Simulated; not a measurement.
# Ni4Gd2Ag2, r2SCAN +U: a self-consistent calculation at fixed positions

Program: an electronic-structure code (development build), plane waves with its own PAW datasets. The cell is a known structure type with other elements put in, then strained and with its atoms displaced. It was generated, and needn't be a real material.

## Input

Lengths are in Å, energies in eV and positions fractional. Keys for the starting density, mixing and convergence are left out.

```yaml
crystal:
  lattice:
    - [2.161883, 3.666902, -0.033598]
    - [-2.148508, 3.65918, 0.051705]
    - [-0.170663, 0.020915, 8.43014]
  atoms:
    - { symbol: Ni, position: [0.380984, 0.235512, 0.570054], spin: 2.0 }
    - { symbol: Ni, position: [0.656839, 0.686349, 0.084738], spin: -2.0 }
    - { symbol: Ni, position: [0.339361, 0.340147, 0.914097], spin: 2.0 }
    - { symbol: Ni, position: [0.682265, 0.698899, 0.442737], spin: -2.0 }
    - { symbol: Gd, position: [0.364744, 0.361794, 0.229506], spin: 7.0 }
    - { symbol: Gd, position: [0.646761, 0.693109, 0.768365], spin: -7.0 }
    - { symbol: Ag, position: [0.995173, 0.975696, 0.007593], spin: 0.0 }
    - { symbol: Ag, position: [0.973781, 0.041284, 0.524008], spin: 0.0 }
kpoints:
  mp_grid: { grid: [5, 5, 2], shift: [0.5, 0.0, 0.0] }
magnetization:
  spin_polarized: true
scf:
  occupations: { method: fermi_dirac, width: 0.0551 }
hamiltonian:
  pseudopotentials: { kind: paw }
  xc: r2scan
  hubbard:
    projectors: all-electron-ortho-atomic
    sites:
      - { species: Gd, l: f, u_eff: 2.45 }
      - { species: Ni, l: d, u_eff: 6.5 }
basis:
  ecutwfc: 500
```

## Result

- Free energy: -57271.9311 eV per cell, -7158.9914 eV per atom (its zero depends on the PAW datasets)
- Energy extrapolated to zero smearing: -57271.9128 eV per cell
- Valence electrons: 146
- k-points at the start of the run: 26
- Spin: collinear
- Total spin moment of the cell: about 0.0 μB

Electrons near each atom are the smooth valence density's integral over a sphere (radii in Å: Ni 1.38, Gd 1.40, Ag 1.40). The spheres may overlap, only waves up to 11 Å⁻¹ are summed, and the values aren't ionic charges. The spin moments are the program's own, from other spheres that don't overlap.

| Atom | Electrons | Spin moment, μB |
|---|---|---|
| Ni 1 | 17.99 | 0.94 |
| Ni 2 | 17.84 | -0.95 |
| Ni 3 | 17.77 | 0.96 |
| Ni 4 | 17.71 | -0.96 |
| Gd 5 | 15.82 | 7.07 |
| Gd 6 | 15.88 | -7.06 |
| Ag 7 | 18.50 | 0.00 |
| Ag 8 | 18.49 | 0.00 |

Long-wave Fourier components of the smooth valence density, as its integral over the cell times exp(-iG·r), in electrons:

| h k l | d, Å | Re | Im |
|---|---|---|---|
| 0 0 1 | 8.425 | 2.12 | 3.26 |
| 0 0 2 | 4.213 | 40.6 | -7.99 |
| 1 0 0 | 3.720 | -20.1 | 6.63 |
| 0 1 0 | 3.707 | -1.12 | 1.07 |
| 1 1 0 | 3.663 | -16.4 | 3.85 |
| 1 0 -1 | 3.444 | -2.94 | -5.12 |
| 0 1 1 | 3.441 | -4.31 | 12.7 |
| 1 1 1 | 3.365 | 7.17 | 2.42 |
| 1 0 1 | 3.363 | 3.52 | -5.69 |
| 1 1 -1 | 3.353 | 5.82 | 8.36 |
| 0 1 -1 | 3.348 | -14.6 | 1.13 |
| 0 1 2 | 2.836 | 21.6 | -10.4 |
| 1 0 -2 | 2.833 | 16.7 | 5.47 |
| 0 0 3 | 2.808 | -16.4 | 4.55 |

A later search on this cell and these settings reached a state 11 meV per atom lower, so the state above isn't the ground state.
